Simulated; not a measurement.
# Sb3Tm2Mo, r2SCAN +U: a self-consistent calculation at fixed positions

Program: an electronic-structure code (development build), plane waves with its own PAW datasets. The cell is a crystal's, with a point defect. It was generated, and needn't be a real material.

## Input

Lengths are in Å, energies in eV and positions fractional. Keys for the starting density, mixing and convergence are left out.

```yaml
crystal:
  lattice:
    - [3.996065, -0.027874, -0.080925]
    - [-0.027874, 4.115897, -0.03807]
    - [-0.177357, -0.083436, 8.950123]
  atoms:
    - { symbol: Sb, position: [0.540728, 0.499537, 8.4e-05] }
    - { symbol: Sb, position: [0.001854, 0.996021, 0.007727] }
    - { symbol: Tm, position: [0.992303, 0.484568, 0.742277] }
    - { symbol: Tm, position: [0.537533, 0.980017, 0.266685] }
    - { symbol: Sb, position: [0.018735, 0.50805, 0.393533] }
    - { symbol: Mo, position: [0.530399, 0.98074, 0.625423] }
kpoints:
  mp_grid: { grid: [5, 5, 2], shift: [0.0, 0.5, 0.5] }
magnetization:
  spin_polarized: false
scf:
  occupations: { method: methfessel_paxton, width: 0.0298 }
hamiltonian:
  pseudopotentials: { kind: paw }
  xc: r2scan
  hubbard:
    projectors: all-electron-ortho-atomic
    sites:
      - { species: Mo, l: d, u_eff: 1.4 }
      - { species: Tm, l: f, u_eff: 2.21 }
basis:
  ecutwfc: 500
```

## Result

- Free energy: -50303.6680 eV per cell, -8383.9447 eV per atom (its zero depends on the PAW datasets)
- Energy extrapolated to zero smearing: -50303.6682 eV per cell
- Valence electrons: 105
- k-points at the start of the run: 25
- Spin: not polarised

Electrons near each atom are the smooth valence density's integral over a sphere (radii in Å: Sb 1.40, Tm 1.40, Mo 1.40). The spheres may overlap, only waves up to 11 Å⁻¹ are summed, and the values aren't ionic charges.

| Atom | Electrons |
|---|---|
| Sb 1 | 13.35 |
| Sb 2 | 13.35 |
| Tm 3 | 21.01 |
| Tm 4 | 20.96 |
| Sb 5 | 13.17 |
| Mo 6 | 12.31 |

Eigenvalues of the Hubbard occupation matrices (for one spin):

- Tm 3 4f: 0.38 0.98 0.98 0.99 0.99 0.99 1.00
- Tm 4 4f: 0.36 0.99 0.99 0.99 0.99 0.99 1.00
- Mo 6 4d: 0.25 0.28 0.50 0.77 0.81

Long-wave Fourier components of the smooth valence density, as its integral over the cell times exp(-iG·r), in electrons:

| h k l | d, Å | Re | Im |
|---|---|---|---|
| 0 0 1 | 8.944 | 4.41 | -0.05 |
| 0 0 2 | 4.472 | -11.8 | 1.73 |
| 0 1 0 | 4.115 | -1.25 | 2.56 |
| 1 0 0 | 3.993 | 2.06 | 8.35 |
| 0 1 -1 | 3.766 | -2.79 | 21.3 |
| 0 1 1 | 3.712 | 4.12 | -23.4 |
| 1 0 -1 | 3.702 | -1.61 | -19.4 |
| 1 0 1 | 3.593 | 0.76 | 22.6 |
| 0 1 -2 | 3.057 | -1.77 | 12.4 |
| 1 0 -2 | 3.040 | -0.19 | -13.3 |
| 0 1 2 | 3.000 | -1.83 | -12.5 |
| 0 0 3 | 2.981 | 33.7 | -4.54 |
| 1 0 2 | 2.921 | 3.31 | 7.80 |
| 1 -1 0 | 2.886 | -28.3 | 6.48 |

This state isn't known to be the ground state.
